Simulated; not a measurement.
# TbGe2Co2, PBE: a self-consistent calculation at fixed positions

Program: an electronic-structure code (development build), plane waves with its own PAW datasets. The cell matches entry 1006160 of the Crystallography Open Database, at 0.986 times its volume per atom.

## Input

Lengths are in Å, energies in eV and positions fractional. Keys for the starting density, mixing and convergence are left out.

```yaml
crystal:
  lattice:
    - [-1.98039769, 1.98039769, 5.02639765]
    - [1.98039769, -1.98039769, 5.02639765]
    - [1.98039769, 1.98039769, -5.02639765]
  atoms:
    - { symbol: Tb, position: [0.0, 0.0, 0.0], spin: 6, spin_axis: [0.24662, 0.73986, -0.62593] }
    - { symbol: Ge, position: [0.3725, 0.3725, 0.0] }
    - { symbol: Ge, position: [0.6275, 0.6275, 0.0] }
    - { symbol: Co, position: [0.75, 0.25, 0.5], spin: 3, spin_axis: [-0.36387, -0.12129, 0.92352] }
    - { symbol: Co, position: [0.25, 0.75, 0.5], spin: 3, spin_axis: [0.24662, 0.73986, -0.62593] }
kpoints:
  mp_grid: { grid: [5, 5, 6], shift: [0.5, 0.5, 0.0] }
magnetization:
  noncollinear: true
  spin_orbit: false
scf:
  occupations: { method: methfessel_paxton, width: 0.0325 }
hamiltonian:
  pseudopotentials: { kind: paw }
  xc: pbe
basis:
  ecutwfc: 420
```

## Result

- Free energy: -28788.9137 eV per cell, -5757.7827 eV per atom (its zero depends on the PAW datasets)
- Energy extrapolated to zero smearing: -28788.9137 eV per cell
- Valence electrons: 81
- k-points at the start of the run: 48
- Spin: spinor wavefunctions
- Total spin moment of the cell: about (1.5, 4.6, -3.7) μB

Electrons near each atom are the smooth valence density's integral over a sphere (radii in Å: Tb 1.40, Ge 1.40, Co 1.39). The spheres may overlap, only waves up to 11 Å⁻¹ are summed, and the values aren't ionic charges. The spin moments are the program's own, under a smooth weight round each atom that overlaps its neighbours', so an atom can show some of a neighbour's spin and they needn't add up to the total.

| Atom | Electrons | Spin moment (x, y, z), μB |
|---|---|---|
| Tb 1 | 16.83 | 1.36, 4.25, -3.46 |
| Ge 2 | 13.41 | 0.00, 0.00, 0.00 |
| Ge 3 | 13.41 | 0.00, 0.00, 0.00 |
| Co 4 | 16.91 | 0.03, 0.08, -0.06 |
| Co 5 | 16.91 | 0.03, 0.08, -0.06 |

Long-wave Fourier components of the smooth valence density, as its integral over the cell times exp(-iG·r), in electrons:

| h k l | d, Å | Re | Im |
|---|---|---|---|
| 1 1 -1 | 5.026 | -15.7 | 0.00 |
| 0 1 0 | 3.685 | -1.70 | 0.00 |
| 0 1 -1 | 3.685 | -1.70 | 0.00 |
| 1 0 0 | 3.685 | -1.70 | 0.00 |
| 1 0 -1 | 3.685 | -1.70 | 0.00 |
| 0 0 1 | 2.801 | 5.08 | 0.00 |
| 1 -1 0 | 2.801 | 5.08 | 0.00 |
| 1 2 -2 | 2.558 | 23.0 | 0.00 |
| 1 2 -1 | 2.558 | 23.0 | 0.00 |
| 2 1 -2 | 2.558 | 23.0 | 0.00 |
| 2 1 -1 | 2.558 | 23.0 | 0.00 |
| 2 2 -2 | 2.513 | 15.1 | 0.00 |
| 0 2 -1 | 2.446 | 31.4 | 0.00 |
| 1 1 0 | 2.446 | 31.4 | 0.00 |

This state isn't known to be the ground state. An open f shell has many self-consistent states, and a run often ends in a higher one.
